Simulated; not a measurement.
# F10Sb2, r2SCAN: a self-consistent calculation at fixed positions

Program: an electronic-structure code (development build), plane waves with its own PAW datasets. The cell is a known structure type with other elements put in, then strained and with its atoms displaced. It was generated, and needn't be a real material.

## Input

Lengths are in Å, energies in eV and positions fractional. Keys for the starting density, mixing and convergence are left out.

```yaml
crystal:
  lattice:
    - [3.15284, 5.30699, 0.110814]
    - [-2.923509, 5.174586, -0.018224]
    - [0.143415, 0.059413, 6.692094]
  atoms:
    - { symbol: F, position: [0.334246, 0.337898, 0.990301] }
    - { symbol: F, position: [0.666154, 0.671479, 0.486529] }
    - { symbol: F, position: [0.338446, 0.331468, 0.516781] }
    - { symbol: F, position: [0.67055, 0.659894, 0.013855] }
    - { symbol: F, position: [0.167466, 0.168714, 0.255688] }
    - { symbol: F, position: [0.826991, 0.335459, 0.746065] }
    - { symbol: F, position: [0.655642, 0.174432, 0.248483] }
    - { symbol: F, position: [0.831015, 0.833918, 0.751336] }
    - { symbol: F, position: [0.1672, 0.670221, 0.245143] }
    - { symbol: F, position: [0.347911, 0.827224, 0.746779] }
    - { symbol: Sb, position: [0.331827, 0.336451, 0.248614] }
    - { symbol: Sb, position: [0.663209, 0.665475, 0.753805] }
kpoints:
  mp_grid: { grid: [4, 4, 3], shift: [0.5, 0.0, 0.0] }
magnetization:
  spin_polarized: false
scf:
  occupations: { method: methfessel_paxton, width: 0.1003 }
  lower_state_search: "off"
hamiltonian:
  pseudopotentials: { kind: paw }
  xc: r2scan
basis:
  ecutwfc: 500
```

## Result

- Free energy: -21091.4793 eV per cell, -1757.6233 eV per atom (its zero depends on the PAW datasets)
- Energy extrapolated to zero smearing: -21091.4793 eV per cell
- Valence electrons: 100
- k-points at the start of the run: 24
- Spin: not polarised

Electrons near each atom are the smooth valence density's integral over a sphere (radii in Å: F 0.96, Sb 1.40). The spheres may overlap, only waves up to 11 Å⁻¹ are summed, and the values aren't ionic charges.

| Atom | Electrons |
|---|---|
| F 1 | 6.88 |
| F 2 | 6.84 |
| F 3 | 6.82 |
| F 4 | 6.87 |
| F 5 | 6.85 |
| F 6 | 6.89 |
| F 7 | 6.86 |
| F 8 | 6.83 |
| F 9 | 6.87 |
| F 10 | 6.90 |
| Sb 11 | 15.93 |
| Sb 12 | 16.09 |

Long-wave Fourier components of the smooth valence density, as the integral over the cell of the density times exp(-iG·r), in electrons:

| h k l | d, Å | Re | Im |
|---|---|---|---|
| 0 0 1 | 6.687 | 0.17 | -0.04 |
| 1 0 0 | 5.351 | -19.7 | 0.27 |
| 1 1 0 | 5.237 | -17.8 | 0.05 |
| 0 1 0 | 5.155 | -19.0 | 0.12 |
| 1 0 1 | 4.274 | -28.1 | -0.45 |
| 1 1 1 | 4.156 | 27.8 | 0.55 |
| 0 1 -1 | 4.138 | 26.4 | 0.30 |
| 1 1 -1 | 4.090 | -27.1 | 0.41 |
| 1 0 -1 | 4.088 | 27.8 | 0.84 |
| 0 1 1 | 4.029 | -27.9 | 0.47 |
| 0 0 2 | 3.343 | -30.2 | -0.73 |
| 2 1 0 | 3.084 | 29.0 | 0.26 |
| 1 -1 0 | 3.034 | 28.7 | -0.11 |
| 1 2 0 | 2.971 | 28.2 | -0.23 |

This state isn't known to be the ground state.
